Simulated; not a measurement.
# HfPb3, a composed functional: a self-consistent calculation at fixed positions

Program: an electronic-structure code (development build), plane waves with its own PAW datasets. The cell is a known structure type with other elements put in, at an estimated volume. It was generated, and needn't be a real material.

## Input

Lengths are in Å, energies in eV and positions fractional. Keys for the starting density, mixing and convergence are left out.

```yaml
crystal:
  lattice:
    - [4.785525, 0.0, 0.0]
    - [0.0, 4.785525, 0.0]
    - [0.0, 0.0, 4.785525]
  atoms:
    - { symbol: Hf, position: [0.0, 0.0, 0.0] }
    - { symbol: Pb, position: [0.0, 0.5, 0.5] }
    - { symbol: Pb, position: [0.5, 0.0, 0.5] }
    - { symbol: Pb, position: [0.5, 0.5, 0.0] }
kpoints:
  mp_grid: { grid: [2, 2, 2], shift: [0, 0, 0] }
magnetization:
  spin_polarized: false
scf:
  occupations: { method: fermi_dirac }
hamiltonian:
  pseudopotentials: { kind: paw }
  xc: { preset: r2scan0, exx: 0.09 }
basis:
  ecutwfc: 500
```

## Result

The hybrid ran on the mesh above. Its free energy and density were then corrected to a 4×4×4 mesh, by adding the change that an r2SCAN run showed between the two meshes.

- Free energy: -51490.3405 eV per cell, -12872.5851 eV per atom (its zero depends on the PAW datasets)
- Valence electrons: 68
- k-points at the start of the run: 4
- Spin: not polarised

Electrons near each atom are the smooth valence density's integral over a sphere (radii in Å: Hf 1.40, Pb 1.40). The spheres may overlap, only waves up to 11 Å⁻¹ are summed, and the values aren't ionic charges.

| Atom | Electrons |
|---|---|
| Hf 1 | 23.62 |
| Pb 2 | 12.07 |
| Pb 3 | 12.07 |
| Pb 4 | 12.07 |

Long-wave Fourier components of the smooth valence density, as its integral over the cell times exp(-iG·r), in electrons:

| h k l | d, Å | Re | Im |
|---|---|---|---|
| 0 0 1 | 4.785 | 11.0 | 0.00 |
| 0 1 0 | 4.785 | 11.0 | 0.00 |
| 1 0 0 | 4.785 | 11.0 | 0.00 |
| 0 1 1 | 3.384 | 10.1 | 0.00 |
| 0 1 -1 | 3.384 | 10.1 | 0.00 |
| 1 0 1 | 3.384 | 10.1 | 0.00 |
| 1 0 -1 | 3.384 | 10.1 | 0.00 |
| 1 1 0 | 3.384 | 10.1 | 0.00 |
| 1 -1 0 | 3.384 | 10.1 | 0.00 |
| 1 1 1 | 2.763 | 36.8 | 0.00 |
| 1 1 -1 | 2.763 | 36.8 | 0.00 |
| 1 -1 1 | 2.763 | 36.8 | 0.00 |
| 1 -1 -1 | 2.763 | 36.8 | 0.00 |
| 0 0 2 | 2.393 | 31.5 | 0.00 |

This state isn't known to be the ground state.
